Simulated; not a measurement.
# Ge2Au2Dy, PBE: a self-consistent calculation at fixed positions

Program: an electronic-structure code (development build), plane waves with its own PAW datasets. The cell is a crystal's, with a point defect. It was generated, and needn't be a real material.

## Input

Lengths are in Å, energies in eV and positions fractional. Keys for the starting density, mixing and convergence are left out.

```yaml
crystal:
  lattice:
    - [4.430684, 0.012641, -0.037725]
    - [-2.204395, 3.778759, 0.030242]
    - [-0.062323, 0.021708, 7.629419]
  atoms:
    - { symbol: Ge, position: [0.33492, 0.648973, 0.482651] }
    - { symbol: Ge, position: [0.696939, 0.303586, 0.020911] }
    - { symbol: Au, position: [0.318585, 0.701047, 0.030004] }
    - { symbol: Au, position: [0.646038, 0.330648, 0.541628] }
    - { symbol: Dy, position: [0.010597, 0.974956, 0.494253] }
kpoints:
  mp_grid: { grid: [5, 5, 3], shift: [0.0, 0.5, 0.5] }
magnetization:
  spin_polarized: false
scf:
  occupations: { method: fermi_dirac }
  lower_state_search: "off"
hamiltonian:
  pseudopotentials: { kind: paw }
  xc: pbe
basis:
  ecutwfc: 420
```

## Result

- Free energy: -45487.1159 eV per cell, -9097.4232 eV per atom (its zero depends on the PAW datasets)
- Energy extrapolated to zero smearing: -45486.7598 eV per cell
- Valence electrons: 86
- k-points at the start of the run: 38
- Spin: not polarised

Electrons near each atom are the smooth valence density's integral over a sphere (radii in Å: Ge 1.40, Au 1.40, Dy 1.40). The spheres may overlap, only waves up to 11 Å⁻¹ are summed, and the values aren't ionic charges.

| Atom | Electrons |
|---|---|
| Ge 1 | 13.45 |
| Ge 2 | 12.92 |
| Au 3 | 17.89 |
| Au 4 | 18.32 |
| Dy 5 | 18.61 |

Long-wave Fourier components of the smooth valence density, as its integral over the cell times exp(-iG·r), in electrons:

| h k l | d, Å | Re | Im |
|---|---|---|---|
| 0 0 1 | 7.628 | -18.1 | -2.52 |
| 1 0 0 | 3.833 | -8.84 | -1.83 |
| 0 0 2 | 3.814 | 60.9 | -11.4 |
| 1 -1 0 | 3.814 | -14.4 | -3.32 |
| 0 1 0 | 3.785 | -6.57 | 2.03 |
| 1 0 -1 | 3.441 | -4.94 | -1.65 |
| 1 -1 -1 | 3.435 | -26.7 | 5.87 |
| 1 0 1 | 3.409 | -14.1 | -2.62 |
| 0 1 1 | 3.399 | -3.61 | 2.76 |
| 1 -1 1 | 3.388 | -16.9 | 8.73 |
| 0 1 -1 | 3.383 | -13.4 | 3.27 |
| 1 -1 -2 | 2.721 | -4.40 | -8.64 |
| 1 0 -2 | 2.719 | -9.87 | -7.33 |
| 0 1 2 | 2.695 | -8.63 | 6.28 |

This state isn't known to be the ground state.
